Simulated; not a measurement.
# KGdCl2, a composed functional: a self-consistent calculation at fixed positions

Program: an electronic-structure code (development build), plane waves with its own PAW datasets. The cell is a known structure type with other elements put in, at an estimated volume. It was generated, and needn't be a real material.

## Input

Lengths are in Å, energies in eV and positions fractional. Keys for the starting density, mixing and convergence are left out.

```yaml
crystal:
  lattice:
    - [2.122116, 3.67561, 0.0]
    - [-2.122116, 3.67561, 0.0]
    - [0.0, -2.450407, 7.520746]
  atoms:
    - { symbol: K, position: [0.0, 0.0, 0.0] }
    - { symbol: Gd, position: [0.5, 0.5, 0.5] }
    - { symbol: Cl, position: [0.2352, 0.2352, 0.7056] }
    - { symbol: Cl, position: [0.7648, 0.7648, 0.2944] }
kpoints:
  mp_grid: { grid: [5, 5, 3], shift: [0.0, 0.0, 0.0] }
magnetization:
  spin_polarized: false
scf:
  occupations: { method: fermi_dirac }
  lower_state_search: standard
hamiltonian:
  pseudopotentials: { kind: paw }
  xc: { exchange: r2scan, correlation: pbe }
basis:
  ecutwfc: 500
```

## Result

- Free energy: -13054.5051 eV per cell, -3263.6263 eV per atom (its zero depends on the PAW datasets)
- Energy extrapolated to zero smearing: -13054.4732 eV per cell
- Valence electrons: 41
- k-points at the start of the run: 24
- Spin: not polarised

Electrons near each atom are the smooth valence density's integral over a sphere (radii in Å: K 1.40, Gd 1.40, Cl 1.28). The spheres may overlap, only waves up to 11 Å⁻¹ are summed, and the values aren't ionic charges.

| Atom | Electrons |
|---|---|
| K 1 | 7.83 |
| Gd 2 | 15.90 |
| Cl 3 | 6.28 |
| Cl 4 | 6.28 |

Long-wave Fourier components of the smooth valence density, as its integral over the cell times exp(-iG·r), in electrons:

| h k l | d, Å | Re | Im |
|---|---|---|---|
| 0 0 1 | 7.521 | -11.7 | 0.00 |
| 0 0 2 | 3.760 | 10.7 | 0.00 |
| 1 0 0 | 3.628 | -5.57 | 0.00 |
| 1 1 -1 | 3.628 | -5.57 | 0.00 |
| 0 1 0 | 3.628 | -5.57 | 0.00 |
| 1 0 -1 | 3.495 | 9.24 | 0.00 |
| 1 1 0 | 3.495 | 9.24 | 0.00 |
| 0 1 -1 | 3.495 | 9.24 | 0.00 |
| 1 0 1 | 3.079 | 22.9 | 0.00 |
| 0 1 1 | 3.079 | 22.9 | 0.00 |
| 1 1 -2 | 3.079 | 22.9 | 0.00 |
| 1 0 -2 | 2.850 | -2.47 | 0.00 |
| 0 1 -2 | 2.850 | -2.47 | 0.00 |
| 1 1 1 | 2.850 | -2.47 | 0.00 |

This state isn't known to be the ground state.
